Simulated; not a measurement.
# Ge2Cd2Ba, r2SCAN: a self-consistent calculation at fixed positions

Program: an electronic-structure code (development build), plane waves with its own PAW datasets. The cell is strained, with displaced atoms. It was generated, and needn't be a real material.

## Input

Lengths are in Å, energies in eV and positions fractional. Keys for the starting density, mixing and convergence are left out.

```yaml
crystal:
  lattice:
    - [0.033488, 4.755838, -0.264811]
    - [4.828714, 0.033488, -0.074436]
    - [2.522117, 2.71846, -5.885062]
  atoms:
    - { symbol: Ge, position: [0.370703, 0.393615, 0.176429] }
    - { symbol: Ge, position: [0.602531, 0.5952, 0.843882] }
    - { symbol: Cd, position: [0.702116, 0.287311, 0.472374] }
    - { symbol: Cd, position: [0.194415, 0.730922, 0.567509] }
    - { symbol: Ba, position: [0.079047, 0.020025, 0.936916] }
kpoints:
  mp_grid: { grid: [4, 4, 3], shift: [0.0, 0.5, 0.0] }
magnetization:
  spin_polarized: false
scf:
  occupations: { method: methfessel_paxton, width: 0.1512 }
  lower_state_search: "off"
hamiltonian:
  pseudopotentials: { kind: paw }
  xc: r2scan
basis:
  ecutwfc: 500
```

## Result

- Free energy: -31105.0506 eV per cell, -6221.0101 eV per atom (its zero depends on the PAW datasets)
- Energy extrapolated to zero smearing: -31105.0512 eV per cell
- Valence electrons: 78
- k-points at the start of the run: 24
- Spin: not polarised

Electrons near each atom are the smooth valence density's integral over a sphere (radii in Å: Ge 1.40, Cd 1.40, Ba 1.40). The spheres may overlap, only waves up to 11 Å⁻¹ are summed, and the values aren't ionic charges.

| Atom | Electrons |
|---|---|
| Ge 1 | 13.49 |
| Ge 2 | 13.61 |
| Cd 3 | 18.70 |
| Cd 4 | 18.78 |
| Ba 5 | 7.41 |

Long-wave Fourier components of the smooth valence density, as its integral over the cell times exp(-iG·r), in electrons:

| h k l | d, Å | Re | Im |
|---|---|---|---|
| 0 0 1 | 5.687 | -14.5 | 6.19 |
| 1 0 1 | 4.554 | -7.56 | 0.70 |
| 0 1 1 | 4.492 | -19.7 | 2.93 |
| 0 1 0 | 4.396 | -18.8 | -1.07 |
| 1 0 0 | 4.206 | -11.5 | -3.79 |
| 1 1 1 | 3.399 | -4.91 | -3.95 |
| 1 -1 0 | 3.360 | -2.17 | -11.1 |
| 1 0 2 | 3.135 | -15.6 | 0.18 |
| 1 1 2 | 3.057 | 43.3 | 0.89 |
| 0 1 2 | 3.026 | 11.0 | -1.05 |
| 1 -1 1 | 2.970 | 37.8 | 6.04 |
| 0 1 -1 | 2.939 | 17.0 | -0.55 |
| 0 0 2 | 2.843 | 13.6 | -2.00 |
| 1 -1 -1 | 2.822 | 32.1 | 11.2 |

This state isn't known to be the ground state.
